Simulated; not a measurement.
# Er2Pt4, PBE: a self-consistent calculation at fixed positions

Program: an electronic-structure code (development build), plane waves with its own PAW datasets. The cell is strained, with displaced atoms. It was generated, and needn't be a real material.

## Input

Lengths are in Å, energies in eV and positions fractional. Keys for the starting density, mixing and convergence are left out.

```yaml
crystal:
  lattice:
    - [0.004953, 3.751369, 3.803523]
    - [3.687589, 0.044699, 3.763777]
    - [3.755189, 3.779223, -0.022901]
  atoms:
    - { symbol: Er, position: [0.947488, 0.035293, 0.130333] }
    - { symbol: Er, position: [0.185645, 0.272846, 0.32601] }
    - { symbol: Pt, position: [0.643722, 0.600028, 0.58763] }
    - { symbol: Pt, position: [0.18243, 0.59046, 0.571804] }
    - { symbol: Pt, position: [0.688688, 0.585994, 0.162771] }
    - { symbol: Pt, position: [0.59793, 0.132424, 0.635388] }
kpoints:
  mp_grid: { grid: [4, 4, 4], shift: [0.0, 0.5, 0.0] }
magnetization:
  spin_polarized: false
scf:
  occupations: { method: fermi_dirac }
  lower_state_search: "off"
hamiltonian:
  pseudopotentials: { kind: paw }
  xc: pbe
basis:
  ecutwfc: 420
```

## Result

- Free energy: -74263.7065 eV per cell, -12377.2844 eV per atom (its zero depends on the PAW datasets)
- Energy extrapolated to zero smearing: -74263.1528 eV per cell
- Valence electrons: 116
- k-points at the start of the run: 32
- Spin: not polarised

Electrons near each atom are the smooth valence density's integral over a sphere (radii in Å: Er 1.40, Pt 1.40). The spheres may overlap, only waves up to 11 Å⁻¹ are summed, and the values aren't ionic charges.

| Atom | Electrons |
|---|---|
| Er 1 | 20.46 |
| Er 2 | 20.44 |
| Pt 3 | 17.68 |
| Pt 4 | 17.57 |
| Pt 5 | 17.71 |
| Pt 6 | 17.55 |

Long-wave Fourier components of the smooth valence density, as its integral over the cell times exp(-iG·r), in electrons:

| h k l | d, Å | Re | Im |
|---|---|---|---|
| 0 0 1 | 4.378 | -22.7 | -16.6 |
| 1 1 1 | 4.343 | -6.06 | -9.56 |
| 1 0 0 | 4.334 | 4.10 | 8.85 |
| 0 1 0 | 4.274 | -11.0 | -8.67 |
| 1 1 0 | 3.795 | -0.80 | -2.57 |
| 1 0 1 | 3.742 | 8.95 | -8.97 |
| 0 1 1 | 3.718 | 7.83 | -1.80 |
| 1 0 -1 | 2.678 | 15.5 | 29.4 |
| 2 1 1 | 2.671 | 22.6 | -7.05 |
| 1 1 2 | 2.664 | 12.4 | -16.2 |
| 0 1 -1 | 2.658 | 24.6 | 5.38 |
| 1 2 1 | 2.634 | 20.2 | -17.1 |
| 1 -1 0 | 2.612 | 21.8 | 8.71 |
| 1 1 -1 | 2.293 | 25.7 | -9.94 |

This state isn't known to be the ground state.
